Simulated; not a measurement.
# Cr2O2Br2, r2SCAN +U: a self-consistent calculation at fixed positions

Program: an electronic-structure code (development build), plane waves with its own PAW datasets. The cell is strained, with displaced atoms. It was generated, and needn't be a real material.

## Input

Lengths are in Å, energies in eV and positions fractional. Keys for the starting density, mixing and convergence are left out.

```yaml
crystal:
  lattice:
    - [3.737384, -0.060563, 0.017486]
    - [-0.05067, 3.213103, -0.033698]
    - [0.037841, -0.087163, 8.443263]
  atoms:
    - { symbol: Cr, position: [0.232429, 0.234962, 0.105718], spin: 3.0 }
    - { symbol: Cr, position: [0.746973, 0.738523, 0.895973], spin: 3.0 }
    - { symbol: O, position: [0.241861, 0.76601, 0.967237] }
    - { symbol: O, position: [0.744549, 0.250352, 0.045748] }
    - { symbol: Br, position: [0.257444, 0.761736, 0.312552] }
    - { symbol: Br, position: [0.742149, 0.246592, 0.683414] }
kpoints:
  mp_grid: { grid: [5, 6, 2], shift: [0.0, 0.0, 0.0] }
magnetization:
  spin_polarized: true
scf:
  occupations: { method: fermi_dirac }
hamiltonian:
  pseudopotentials: { kind: paw }
  xc: r2scan
  hubbard:
    projectors: all-electron-ortho-atomic
    sites: [{ species: Cr, l: d, u: 3.91, j: 0.89 }]
basis:
  ecutwfc: 500
```

## Result

- Free energy: -13490.5399 eV per cell, -2248.4233 eV per atom (its zero depends on the PAW datasets)
- Energy extrapolated to zero smearing: -13490.5399 eV per cell
- Valence electrons: 54
- k-points at the start of the run: 32
- Spin: collinear
- Total spin moment of the cell: about 6.0 μB

Electrons near each atom are the smooth valence density's integral over a sphere (radii in Å: Cr 1.40, O 0.95, Br 1.40). The spheres may overlap, only waves up to 11 Å⁻¹ are summed, and the values aren't ionic charges. The spin moments are the program's own, from other spheres that don't overlap.

| Atom | Electrons | Spin moment, μB |
|---|---|---|
| Cr 1 | 14.10 | 2.31 |
| Cr 2 | 13.78 | 2.39 |
| O 3 | 5.87 | 0.04 |
| O 4 | 5.85 | 0.04 |
| Br 5 | 6.29 | 0.01 |
| Br 6 | 6.25 | 0.01 |

Long-wave Fourier components of the smooth valence density, as its integral over the cell times exp(-iG·r), in electrons:

| h k l | d, Å | Re | Im |
|---|---|---|---|
| 0 0 1 | 8.442 | 26.9 | -0.65 |
| 0 0 2 | 4.221 | 8.41 | -0.97 |
| 1 0 0 | 3.736 | 0.67 | 0.05 |
| 1 0 1 | 3.427 | -15.4 | -0.77 |
| 1 0 -1 | 3.405 | 17.2 | 0.64 |
| 0 1 0 | 3.211 | 0.99 | -0.02 |
| 0 1 -1 | 3.022 | 8.62 | 1.20 |
| 0 1 1 | 2.981 | -7.65 | -0.79 |
| 0 0 3 | 2.814 | 4.06 | -0.50 |
| 1 0 2 | 2.810 | -9.08 | -0.98 |
| 1 0 -2 | 2.785 | 9.97 | 0.87 |
| 0 1 -2 | 2.582 | 23.2 | 1.49 |
| 0 1 2 | 2.531 | -22.2 | -0.68 |
| 1 -1 0 | 2.474 | 4.68 | -1.17 |

This state isn't known to be the ground state.
